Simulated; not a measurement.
# ZrP3N4Li2, PBE: a self-consistent calculation at fixed positions

Program: an electronic-structure code (development build), plane waves with its own PAW datasets. The cell is a stack of two films. It was generated, and needn't be a real material.

## Input

Lengths are in Å, energies in eV and positions fractional. Keys for the starting density, mixing and convergence are left out.

```yaml
crystal:
  lattice:
    - [4.240616, -0.09015, -0.122982]
    - [2.039318, 3.827283, -0.102442]
    - [-0.238248, -0.088306, 8.023102]
  atoms:
    - { symbol: Zr, position: [0.506807, 0.154119, 0.206602] }
    - { symbol: P, position: [0.833126, 0.4862, 0.07011] }
    - { symbol: "N", position: [0.492461, 0.222099, 0.544135] }
    - { symbol: "N", position: [0.245091, 0.896294, 0.750184] }
    - { symbol: "N", position: [0.048908, 0.485464, 0.865427] }
    - { symbol: "N", position: [0.958652, 0.50548, 0.352693] }
    - { symbol: P, position: [0.029052, 0.809807, 0.90658] }
    - { symbol: P, position: [0.355768, 0.175271, 0.762153] }
    - { symbol: Li, position: [0.661599, 0.548182, 0.626933] }
    - { symbol: Li, position: [0.999631, 0.89218, 0.463472] }
kpoints:
  mp_grid: { grid: [5, 5, 3], shift: [0.5, 0.5, 0.0] }
magnetization:
  spin_polarized: false
scf:
  occupations: { method: fermi_dirac }
  lower_state_search: "off"
hamiltonian:
  pseudopotentials: { kind: paw }
  xc: pbe
basis:
  ecutwfc: 420
```

## Result

- Free energy: -8392.0120 eV per cell, -839.2012 eV per atom (its zero depends on the PAW datasets)
- Energy extrapolated to zero smearing: -8391.9512 eV per cell
- Valence electrons: 53
- k-points at the start of the run: 38
- Spin: not polarised

Electrons near each atom are the smooth valence density's integral over a sphere (radii in Å: Zr 1.40, P 1.39, N 1.02, Li 1.40). The spheres may overlap, only waves up to 11 Å⁻¹ are summed, and the values aren't ionic charges.

| Atom | Electrons |
|---|---|
| Zr 1 | 9.79 |
| P 2 | 4.81 |
| N 3 | 4.65 |
| N 4 | 5.41 |
| N 5 | 5.73 |
| N 6 | 4.49 |
| P 7 | 6.72 |
| P 8 | 6.87 |
| Li 9 | 3.25 |
| Li 10 | 3.08 |

Long-wave Fourier components of the smooth valence density, as its integral over the cell times exp(-iG·r), in electrons:

| h k l | d, Å | Re | Im |
|---|---|---|---|
| 0 0 1 | 8.011 | 1.73 | 1.68 |
| 0 0 2 | 4.006 | -6.53 | 1.16 |
| 0 1 0 | 3.869 | -0.70 | -6.02 |
| 1 0 0 | 3.782 | -0.45 | -2.25 |
| 1 1 0 | 3.647 | -9.63 | 6.39 |
| 0 1 -1 | 3.516 | 4.59 | 1.01 |
| 1 0 -1 | 3.477 | -3.72 | -4.34 |
| 0 1 1 | 3.452 | -6.89 | 2.06 |
| 1 1 -1 | 3.400 | -7.73 | -5.94 |
| 1 0 1 | 3.367 | 10.5 | 2.29 |
| 1 1 1 | 3.244 | 3.15 | 3.65 |
| 0 1 -2 | 2.816 | 1.44 | 5.93 |
| 1 0 -2 | 2.809 | 1.01 | -8.17 |
| 1 1 -2 | 2.784 | 4.10 | 5.16 |

This state isn't known to be the ground state.
